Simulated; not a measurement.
# Mn2O2, r2SCAN +U: a self-consistent calculation at fixed positions

Program: an electronic-structure code (development build), plane waves with its own PAW datasets. The cell is a known structure type with other elements put in, at an estimated volume. It was generated, and needn't be a real material.

## Input

Lengths are in Å, energies in eV and positions fractional. Keys for the starting density, mixing and convergence are left out.

```yaml
crystal:
  lattice:
    - [4.42109379, 2.21054689, 2.21054689]
    - [2.21054689, 4.42109379, 2.21054689]
    - [2.21054689, 2.21054689, 4.42109379]
  atoms:
    - { symbol: Mn, position: [0.0, 0.0, 0.0], spin: 5.0 }
    - { symbol: Mn, position: [0.5, 0.5, 0.5], spin: -5.0 }
    - { symbol: O, position: [0.25, 0.25, 0.25] }
    - { symbol: O, position: [0.75, 0.75, 0.75] }
kpoints:
  mp_grid: { grid: [7, 7, 7], shift: [0.0, 0.0, 0.0] }
magnetization:
  spin_polarized: true
scf:
  occupations: { method: fermi_dirac }
hamiltonian:
  pseudopotentials: { kind: paw }
  xc: r2scan
  hubbard:
    projectors: all-electron-ortho-atomic
    sites: [{ species: Mn, l: d, u_eff: 3.41 }]
basis:
  ecutwfc: 500
```

## Result

- Free energy: -8946.3707 eV per cell, -2236.5927 eV per atom (its zero depends on the PAW datasets)
- Energy extrapolated to zero smearing: -8946.3707 eV per cell
- Valence electrons: 42
- k-points at the start of the run: 44
- Spin: collinear
- Total spin moment of the cell: about 0.0 μB

Electrons near each atom are the smooth valence density's integral over a sphere (radii in Å: Mn 1.40, O 0.95). The spheres may overlap, only waves up to 11 Å⁻¹ are summed, and the values aren't ionic charges. The spin moments are the program's own, from other spheres that don't overlap.

| Atom | Electrons | Spin moment, μB |
|---|---|---|
| Mn 1 | 14.18 | 4.28 |
| Mn 2 | 14.18 | -4.28 |
| O 3 | 5.75 | 0.00 |
| O 4 | 5.75 | 0.00 |

Long-wave Fourier components of the smooth valence density, as its integral over the cell times exp(-iG·r), in electrons:

| h k l | d, Å | Re | Im |
|---|---|---|---|
| 1 0 1 | 2.553 | 10.6 | 0.00 |
| 1 1 0 | 2.553 | 10.6 | 0.00 |
| 0 1 1 | 2.553 | 10.6 | 0.00 |
| 2 2 2 | 2.553 | 10.6 | 0.00 |
| 2 1 1 | 2.211 | 23.7 | 0.00 |
| 1 2 1 | 2.211 | 23.7 | 0.00 |
| 1 1 2 | 2.211 | 23.7 | 0.00 |
| 1 0 -1 | 1.563 | 15.2 | 0.00 |
| 1 -1 0 | 1.563 | 15.2 | 0.00 |
| 0 1 -1 | 1.563 | 15.2 | 0.00 |
| 3 2 3 | 1.563 | 15.2 | 0.00 |
| 3 3 2 | 1.563 | 15.2 | 0.00 |
| 2 3 3 | 1.563 | 15.2 | 0.00 |
| 2 0 0 | 1.333 | 6.09 | 0.00 |

This state isn't known to be the ground state.
